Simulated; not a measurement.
# Li4In6, a composed functional: a self-consistent calculation at fixed positions

Program: an electronic-structure code (development build), plane waves with its own PAW datasets. The cell is a known structure type with other elements put in, at an estimated volume. It was generated, and needn't be a real material.

## Input

Lengths are in Å, energies in eV and positions fractional. Keys for the starting density, mixing and convergence are left out.

```yaml
crystal:
  lattice:
    - [0.0, 5.844164, 0.0]
    - [5.844164, 0.0, 0.0]
    - [2.922082, 2.922082, -6.98255]
  atoms:
    - { symbol: Li, position: [0.25, 0.75, 0.5] }
    - { symbol: In, position: [0.9941, 0.2891, 0.0118] }
    - { symbol: In, position: [0.7109, 0.0059, 0.9882] }
    - { symbol: In, position: [0.9941, 0.6991, 0.0118] }
    - { symbol: In, position: [0.3009, 0.0059, 0.9882] }
    - { symbol: In, position: [0.1398, 0.1398, 0.7204] }
    - { symbol: In, position: [0.8602, 0.8602, 0.2796] }
    - { symbol: Li, position: [0.388, 0.388, 0.224] }
    - { symbol: Li, position: [0.612, 0.612, 0.776] }
    - { symbol: Li, position: [0.75, 0.25, 0.5] }
kpoints:
  mp_grid: { grid: [2, 2, 2], shift: [0, 0, 0] }
magnetization:
  spin_polarized: false
scf:
  occupations: { method: fermi_dirac, width: 0.0296 }
hamiltonian:
  pseudopotentials: { kind: paw }
  xc:
    exchange: hjs_pbesol
    correlation: pbesol
    exx: { coeff: 0.327, omega: 0.263 }
basis:
  ecutwfc: 420
```

## Result

The hybrid ran on the mesh above. Its free energy and density were then corrected to a 4×4×3 mesh, by adding the change that a PBEsol run showed between the two meshes.

- Free energy: -34145.7828 eV per cell, -3414.5783 eV per atom (its zero depends on the PAW datasets)
- Valence electrons: 90
- k-points at the start of the run: 4
- Spin: not polarised

Electrons near each atom are the smooth valence density's integral over a sphere (radii in Å: Li 1.40, In 1.40). The spheres may overlap, only waves up to 11 Å⁻¹ are summed, and the values aren't ionic charges.

| Atom | Electrons |
|---|---|
| Li 1 | 2.28 |
| In 2 | 12.19 |
| In 3 | 12.19 |
| In 4 | 12.19 |
| In 5 | 12.19 |
| In 6 | 11.81 |
| In 7 | 11.81 |
| Li 8 | 2.28 |
| Li 9 | 2.28 |
| Li 10 | 2.29 |

Long-wave Fourier components of the smooth valence density, as its integral over the cell times exp(-iG·r), in electrons:

| h k l | d, Å | Re | Im |
|---|---|---|---|
| 0 0 1 | 6.983 | 37.5 | 0.00 |
| 0 1 0 | 5.391 | 25.7 | -1.04 |
| 0 1 1 | 5.391 | 25.7 | 1.04 |
| 1 0 0 | 5.391 | 25.7 | 1.04 |
| 1 0 1 | 5.391 | 25.7 | -1.04 |
| 1 1 1 | 4.132 | 8.44 | 0.00 |
| 1 -1 0 | 4.132 | 8.44 | 0.00 |
| 0 1 2 | 3.641 | -0.75 | 2.50 |
| 0 1 -1 | 3.641 | -0.75 | -2.50 |
| 1 0 2 | 3.641 | -0.75 | -2.50 |
| 1 0 -1 | 3.641 | -0.75 | 2.50 |
| 1 1 0 | 3.556 | -8.61 | 0.00 |
| 1 1 2 | 3.556 | -8.60 | 0.00 |
| 1 -1 1 | 3.556 | -8.61 | 0.00 |

This state isn't known to be the ground state.
